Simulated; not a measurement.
# Ce2, HSE06: a self-consistent calculation at fixed positions

Program: an electronic-structure code (development build), plane waves with its own PAW datasets. The cell matches entry 1533274 of the Crystallography Open Database, at 1.000 times its volume per atom.

## Input

Lengths are in Å, energies in eV and positions fractional. Keys for the starting density, mixing and convergence are left out.

```yaml
crystal:
  lattice:
    - [1.547, 3.0035, 0.0]
    - [1.547, -3.0035, 0.0]
    - [0.0, 0.0, -5.246]
  atoms:
    - { symbol: Ce, position: [0.105, 0.895, 0.75] }
    - { symbol: Ce, position: [0.895, 0.105, 0.25] }
kpoints:
  mp_grid: { grid: [4, 4, 2], shift: [0, 0, 0] }
magnetization:
  spin_polarized: false
scf:
  occupations: { method: fermi_dirac }
hamiltonian:
  pseudopotentials: { kind: paw }
  xc: hse06
basis:
  ecutwfc: 420
```

## Result

The hybrid ran on the mesh above. Its free energy and density were then corrected to a 6×6×4 mesh, by adding the change that a PBE run showed between the two meshes.

- Free energy: -13156.5605 eV per cell, -6578.2803 eV per atom (its zero depends on the PAW datasets)
- Valence electrons: 24
- k-points at the start of the run: 14
- Spin: not polarised

Electrons near each atom are the smooth valence density's integral over a sphere (radii in Å: Ce 1.40). The spheres may overlap, only waves up to 11 Å⁻¹ are summed, and the values aren't ionic charges.

| Atom | Electrons |
|---|---|
| Ce 1 | 9.66 |
| Ce 2 | 9.66 |

Long-wave Fourier components of the smooth valence density, as its integral over the cell times exp(-iG·r), in electrons:

| h k l | d, Å | Re | Im |
|---|---|---|---|
| 1 -1 0 | 3.003 | 2.29 | 0.00 |
| 0 1 0 | 2.751 | 5.98 | 0.00 |
| 1 0 0 | 2.751 | 5.98 | 0.00 |
| 0 0 2 | 2.623 | -6.65 | 0.00 |
| 1 -1 1 | 2.607 | 6.31 | 0.00 |
| 1 -1 -1 | 2.607 | -6.31 | 0.00 |
| 0 1 1 | 2.436 | -3.36 | 0.00 |
| 0 1 -1 | 2.436 | 3.36 | 0.00 |
| 1 0 1 | 2.436 | 3.36 | 0.00 |
| 1 0 -1 | 2.436 | -3.36 | 0.00 |
| 1 -1 2 | 1.976 | -0.60 | 0.00 |
| 1 -1 -2 | 1.976 | -0.60 | 0.00 |
| 0 1 2 | 1.898 | -1.60 | 0.00 |
| 0 1 -2 | 1.898 | -1.60 | 0.00 |

This state isn't known to be the ground state.
